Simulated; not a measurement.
# YSi2, r2SCAN: a self-consistent calculation at fixed positions

Program: an electronic-structure code (development build), plane waves with its own PAW datasets. The cell is a known structure type with other elements put in, at an estimated volume, with no exact symmetry. It was generated, and needn't be a real material.

## Input

Lengths are in Å, energies in eV and positions fractional. Keys for the starting density, mixing and convergence are left out.

```yaml
crystal:
  lattice:
    - [1.86995022, 3.18812026, 0.01593899]
    - [-1.85993824, 3.18233974, 0.0173465]
    - [-0.00152926, 0.02088311, 3.9786893]
  atoms:
    - { symbol: "Y", position: [0.987589, 0.024338, 0.008301] }
    - { symbol: Si, position: [0.34246, 0.331322, 0.496906] }
    - { symbol: Si, position: [0.67085, 0.669225, 0.487141] }
kpoints:
  mp_grid: { grid: [6, 6, 5], shift: [0.0, 0.5, 0.5] }
magnetization:
  spin_polarized: false
scf:
  occupations: { method: fermi_dirac }
  lower_state_search: "off"
hamiltonian:
  pseudopotentials: { kind: paw }
  xc: r2scan
basis:
  ecutwfc: 500
```

## Result

- Free energy: -5138.4949 eV per cell, -1712.8316 eV per atom (its zero depends on the PAW datasets)
- Energy extrapolated to zero smearing: -5138.4707 eV per cell
- Valence electrons: 19
- k-points at the start of the run: 90
- Spin: not polarised

Electrons near each atom are the smooth valence density's integral over a sphere (radii in Å: Y 1.40, Si 1.40). The spheres may overlap, only waves up to 11 Å⁻¹ are summed, and the values aren't ionic charges.

| Atom | Electrons |
|---|---|
| Y 1 | 9.16 |
| Si 2 | 4.28 |
| Si 3 | 4.28 |

Long-wave Fourier components of the smooth valence density, as its integral over the cell times exp(-iG·r), in electrons:

| h k l | d, Å | Re | Im |
|---|---|---|---|
| 0 0 1 | 3.978 | 2.96 | -0.57 |
| 1 0 0 | 3.223 | 4.30 | 0.52 |
| 0 1 0 | 3.214 | 4.32 | -0.88 |
| 1 1 0 | 3.185 | 4.31 | -0.37 |
| 1 0 1 | 2.510 | 4.80 | 0.11 |
| 0 1 1 | 2.508 | 4.66 | -0.81 |
| 1 1 1 | 2.499 | 4.63 | -0.52 |
| 1 0 -1 | 2.499 | 4.64 | 0.48 |
| 0 1 -1 | 2.493 | 4.60 | -0.44 |
| 1 1 -1 | 2.474 | 4.62 | -0.14 |
| 0 0 2 | 1.989 | 2.77 | -0.26 |
| 1 -1 0 | 1.865 | 2.18 | 0.55 |
| 2 1 0 | 1.848 | 2.14 | 0.02 |
| 1 2 0 | 1.843 | 2.05 | -0.52 |

This state isn't known to be the ground state.
